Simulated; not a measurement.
# H4Br4Ni8, r2SCAN: a self-consistent calculation at fixed positions

Program: an electronic-structure code (development build), plane waves with its own PAW datasets. The cell is a stack of two films. It was generated, and needn't be a real material.

## Input

Lengths are in Å, energies in eV and positions fractional. Keys for the starting density, mixing and convergence are left out.

```yaml
crystal:
  lattice:
    - [3.801656, -0.184611, -0.093643]
    - [-0.768106, -3.580232, 0.06743]
    - [-0.525045, -0.270893, 21.003629]
  atoms:
    - { symbol: H, position: [0.653343, 0.588908, 0.122552] }
    - { symbol: H, position: [0.286303, 0.828647, 0.302211] }
    - { symbol: H, position: [0.86241, 0.18788, 0.456741] }
    - { symbol: H, position: [0.381416, 0.555089, 0.627105] }
    - { symbol: Br, position: [0.379654, 0.840101, 0.041428] }
    - { symbol: Br, position: [0.920764, 0.19249, 0.221974] }
    - { symbol: Br, position: [0.54674, 0.544031, 0.37705] }
    - { symbol: Br, position: [0.099208, 0.830667, 0.555292] }
    - { symbol: Ni, position: [0.575663, 0.762604, 0.798809] }
    - { symbol: Ni, position: [0.558044, 0.833904, 0.957066] }
    - { symbol: Ni, position: [0.981272, 0.670303, 0.739209] }
    - { symbol: Ni, position: [0.111274, 0.799516, 0.867168] }
    - { symbol: Ni, position: [0.566252, 0.276725, 0.747977] }
    - { symbol: Ni, position: [0.603636, 0.300829, 0.861044] }
    - { symbol: Ni, position: [0.013065, 0.168959, 0.806424] }
    - { symbol: Ni, position: [0.026583, 0.297819, 0.948086] }
kpoints:
  mp_grid: { grid: [5, 5, 1], shift: [0.5, 0.5, 0.5] }
magnetization:
  spin_polarized: false
scf:
  occupations: { method: fermi_dirac }
  lower_state_search: "off"
hamiltonian:
  pseudopotentials: { kind: paw }
  xc: r2scan
basis:
  ecutwfc: 500
```

## Result

- Free energy: -57980.7688 eV per cell, -3623.7981 eV per atom (its zero depends on the PAW datasets)
- Energy extrapolated to zero smearing: -57980.4422 eV per cell
- Valence electrons: 176
- k-points at the start of the run: 13
- Spin: not polarised

Electrons near each atom are the smooth valence density's integral over a sphere (radii in Å: H 0.66, Br 1.40, Ni 1.38). The spheres may overlap, only waves up to 11 Å⁻¹ are summed, and the values aren't ionic charges.

| Atom | Electrons |
|---|---|
| H 1 | 0.40 |
| H 2 | 0.36 |
| H 3 | 0.36 |
| H 4 | 0.41 |
| Br 5 | 6.48 |
| Br 6 | 5.81 |
| Br 7 | 5.83 |
| Br 8 | 5.82 |
| Ni 9 | 19.01 |
| Ni 10 | 18.15 |
| Ni 11 | 18.18 |
| Ni 12 | 18.44 |
| Ni 13 | 18.58 |
| Ni 14 | 18.32 |
| Ni 15 | 19.23 |
| Ni 16 | 17.46 |

Long-wave Fourier components of the smooth valence density, as its integral over the cell times exp(-iG·r), in electrons:

| h k l | d, Å | Re | Im |
|---|---|---|---|
| 0 0 1 | 20.978 | 63.0 | 94.7 |
| 0 0 2 | 10.489 | -33.6 | 69.0 |
| 0 0 3 | 6.993 | -29.2 | -5.47 |
| 0 0 4 | 5.245 | 21.8 | -11.0 |
| 0 0 5 | 4.196 | 21.7 | 29.7 |
| 1 0 0 | 3.753 | 2.51 | 13.7 |
| 1 0 -1 | 3.723 | 8.82 | -0.58 |
| 1 0 1 | 3.667 | -12.4 | 6.87 |
| 0 1 0 | 3.612 | 2.66 | 3.33 |
| 1 0 -2 | 3.584 | 2.57 | -12.5 |
| 0 1 1 | 3.577 | 7.67 | -2.65 |
| 0 1 -1 | 3.543 | 10.5 | -1.89 |
| 0 0 6 | 3.496 | -14.7 | 10.1 |
| 1 0 2 | 3.486 | -9.52 | -17.0 |

This state isn't known to be the ground state.
